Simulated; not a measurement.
# Pr2S2Ti, PBE: a self-consistent calculation at fixed positions

Program: an electronic-structure code (development build), plane waves with its own PAW datasets. The cell is a known structure type with other elements put in, then strained and with its atoms displaced. It was generated, and needn't be a real material.

## Input

Lengths are in Å, energies in eV and positions fractional. Keys for the starting density, mixing and convergence are left out.

```yaml
crystal:
  lattice:
    - [4.322664, -0.002057, 0.006584]
    - [-2.163113, 3.751113, -0.000622]
    - [0.01099, 0.005147, 7.230775]
  atoms:
    - { symbol: Pr, position: [0.332364, 0.693013, 0.289517] }
    - { symbol: Pr, position: [0.678014, 0.308662, 0.716298] }
    - { symbol: S, position: [0.334745, 0.665696, 0.635741] }
    - { symbol: S, position: [0.690206, 0.335994, 0.366161] }
    - { symbol: Ti, position: [0.97638, 0.97672, 0.973922] }
kpoints:
  mp_grid: { grid: [5, 5, 3], shift: [0.5, 0.5, 0.0] }
magnetization:
  spin_polarized: false
scf:
  occupations: { method: fermi_dirac }
  lower_state_search: "off"
hamiltonian:
  pseudopotentials: { kind: paw }
  xc: pbe
basis:
  ecutwfc: 420
```

## Result

- Free energy: -18174.3657 eV per cell, -3634.8731 eV per atom (its zero depends on the PAW datasets)
- Energy extrapolated to zero smearing: -18173.9915 eV per cell
- Valence electrons: 50
- k-points at the start of the run: 38
- Spin: not polarised

Electrons near each atom are the smooth valence density's integral over a sphere (radii in Å: Pr 1.40, S 1.32, Ti 1.40). The spheres may overlap, only waves up to 11 Å⁻¹ are summed, and the values aren't ionic charges.

| Atom | Electrons |
|---|---|
| Pr 1 | 10.75 |
| Pr 2 | 10.79 |
| S 3 | 5.69 |
| S 4 | 5.70 |
| Ti 5 | 10.61 |

Long-wave Fourier components of the smooth valence density, as its integral over the cell times exp(-iG·r), in electrons:

| h k l | d, Å | Re | Im |
|---|---|---|---|
| 0 0 1 | 7.231 | -1.27 | 1.90 |
| 0 1 0 | 3.750 | -0.52 | 1.26 |
| 1 -1 0 | 3.747 | -5.31 | 0.57 |
| 1 0 0 | 3.744 | -1.64 | 1.74 |
| 0 0 2 | 3.615 | -5.66 | 3.14 |
| 0 1 1 | 3.331 | 18.3 | 2.12 |
| 1 -1 1 | 3.329 | 17.4 | 0.92 |
| 1 0 1 | 3.329 | 3.76 | 2.40 |
| 0 1 -1 | 3.327 | 3.31 | -0.30 |
| 1 -1 -1 | 3.324 | 6.49 | -1.62 |
| 1 0 -1 | 3.320 | 17.8 | -0.15 |
| 1 0 2 | 2.605 | 9.54 | 2.73 |
| 0 1 2 | 2.605 | 8.46 | 2.93 |
| 1 -1 2 | 2.604 | 11.9 | 1.62 |

This state isn't known to be the ground state.
